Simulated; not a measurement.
# As2Mn2O2, PBE: a self-consistent calculation at fixed positions

Program: an electronic-structure code (development build), plane waves with its own PAW datasets. The cell is a known structure type with other elements put in, then strained and with its atoms displaced. It was generated, and needn't be a real material.

## Input

Lengths are in Å, energies in eV and positions fractional. Keys for the starting density, mixing and convergence are left out.

```yaml
crystal:
  lattice:
    - [3.673495, -0.036573, 0.01629]
    - [-0.036573, 3.722053, 0.006559]
    - [0.02741, 0.011036, 6.36773]
  atoms:
    - { symbol: As, position: [0.02531, 0.598177, 0.203446] }
    - { symbol: As, position: [0.553883, 0.954938, 0.825523] }
    - { symbol: Mn, position: [0.022366, 0.00835, 0.98774] }
    - { symbol: Mn, position: [0.575099, 0.497619, 0.020559] }
    - { symbol: O, position: [0.001569, 0.486711, 0.669543] }
    - { symbol: O, position: [0.498151, 0.020205, 0.386359] }
kpoints:
  mp_grid: { grid: [5, 5, 3], shift: [0.5, 0.5, 0.0] }
magnetization:
  spin_polarized: false
scf:
  occupations: { method: cold, width: 0.0181 }
  lower_state_search: "off"
hamiltonian:
  pseudopotentials: { kind: paw }
  xc: pbe
basis:
  ecutwfc: 420
```

## Result

- Free energy: -18633.4106 eV per cell, -3105.5684 eV per atom (its zero depends on the PAW datasets)
- Energy extrapolated to zero smearing: -18633.4105 eV per cell
- Valence electrons: 72
- k-points at the start of the run: 38
- Spin: not polarised

Electrons near each atom are the smooth valence density's integral over a sphere (radii in Å: As 1.40, Mn 1.40, O 0.95). The spheres may overlap, only waves up to 11 Å⁻¹ are summed, and the values aren't ionic charges.

| Atom | Electrons |
|---|---|
| As 1 | 14.65 |
| As 2 | 14.82 |
| Mn 3 | 15.71 |
| Mn 4 | 15.51 |
| O 5 | 5.25 |
| O 6 | 5.24 |

Long-wave Fourier components of the smooth valence density, as its integral over the cell times exp(-iG·r), in electrons:

| h k l | d, Å | Re | Im |
|---|---|---|---|
| 0 0 1 | 6.367 | 30.1 | -0.39 |
| 0 1 0 | 3.721 | 1.64 | 7.90 |
| 1 0 0 | 3.673 | 1.65 | 5.54 |
| 0 1 1 | 3.218 | 4.15 | 15.4 |
| 0 1 -1 | 3.208 | -2.18 | -9.14 |
| 1 0 1 | 3.194 | -2.96 | -4.84 |
| 0 0 2 | 3.184 | 4.97 | 2.20 |
| 1 0 -1 | 3.170 | 4.70 | 14.0 |
| 1 -1 0 | 2.640 | -5.41 | -4.22 |
| 1 1 0 | 2.589 | -5.37 | 0.99 |
| 1 -1 1 | 2.442 | 6.54 | -3.51 |
| 1 -1 -1 | 2.436 | 25.0 | -3.58 |
| 0 1 2 | 2.424 | 4.82 | 15.2 |
| 1 0 2 | 2.416 | -5.60 | -12.5 |

This state isn't known to be the ground state.
